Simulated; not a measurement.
# Si2Ir2Ho, r2SCAN: a self-consistent calculation at fixed positions

Program: an electronic-structure code (development build), plane waves with its own PAW datasets. The cell matches entry 1539465 of the Crystallography Open Database, at 0.972 times its volume per atom.

## Input

Lengths are in Å, energies in eV and positions fractional. Keys for the starting density, mixing and convergence are left out.

```yaml
crystal:
  lattice:
    - [-2.00201131, 2.00201131, 4.80789802]
    - [2.00201131, -2.00201131, 4.80789802]
    - [2.00201131, 2.00201131, -4.80789802]
  atoms:
    - { symbol: Si, position: [0.375, 0.375, 0.0] }
    - { symbol: Si, position: [0.625, 0.625, 0.0] }
    - { symbol: Ir, position: [0.75, 0.25, 0.5] }
    - { symbol: Ir, position: [0.25, 0.75, 0.5] }
    - { symbol: Ho, position: [0.0, 0.0, 0.0] }
kpoints:
  mp_grid: { grid: [5, 5, 6], shift: [0.5, 0.5, 0.0] }
magnetization:
  spin_polarized: true
scf:
  occupations: { method: fermi_dirac }
hamiltonian:
  pseudopotentials: { kind: paw }
  xc: r2scan
basis:
  ecutwfc: 500
```

## Result

- Free energy: -36513.1910 eV per cell, -7302.6382 eV per atom (its zero depends on the PAW datasets)
- Energy extrapolated to zero smearing: -36513.1585 eV per cell
- Valence electrons: 63
- k-points at the start of the run: 48
- Spin: collinear
- Total spin moment of the cell: about 3.8 μB

Electrons near each atom are the smooth valence density's integral over a sphere (radii in Å: Si 1.40, Ir 1.40, Ho 1.40). The spheres may overlap, only waves up to 11 Å⁻¹ are summed, and the values aren't ionic charges. The spin moments are the program's own, from other spheres that don't overlap.

| Atom | Electrons | Spin moment, μB |
|---|---|---|
| Si 1 | 4.37 | -0.01 |
| Si 2 | 4.37 | -0.01 |
| Ir 3 | 16.53 | 0.00 |
| Ir 4 | 16.53 | 0.00 |
| Ho 5 | 18.87 | 3.84 |

Long-wave Fourier components of the smooth valence density, as its integral over the cell times exp(-iG·r), in electrons:

| h k l | d, Å | Re | Im |
|---|---|---|---|
| 1 1 -1 | 4.808 | -10.2 | 0.00 |
| 0 1 0 | 3.696 | 12.8 | 0.00 |
| 0 1 -1 | 3.696 | 12.8 | 0.00 |
| 1 0 0 | 3.696 | 12.8 | 0.00 |
| 1 0 -1 | 3.696 | 12.8 | 0.00 |
| 0 0 1 | 2.831 | -4.18 | 0.00 |
| 1 -1 0 | 2.831 | -4.19 | 0.00 |
| 1 2 -2 | 2.502 | 12.5 | 0.00 |
| 1 2 -1 | 2.502 | 12.5 | 0.00 |
| 2 1 -2 | 2.502 | 12.5 | 0.00 |
| 2 1 -1 | 2.502 | 12.5 | 0.00 |
| 0 2 -1 | 2.440 | 27.0 | 0.00 |
| 1 1 0 | 2.440 | 27.0 | 0.00 |
| 1 1 -2 | 2.440 | 27.0 | 0.00 |

This state isn't known to be the ground state. An open f shell has many self-consistent states, and a run often ends in a higher one.
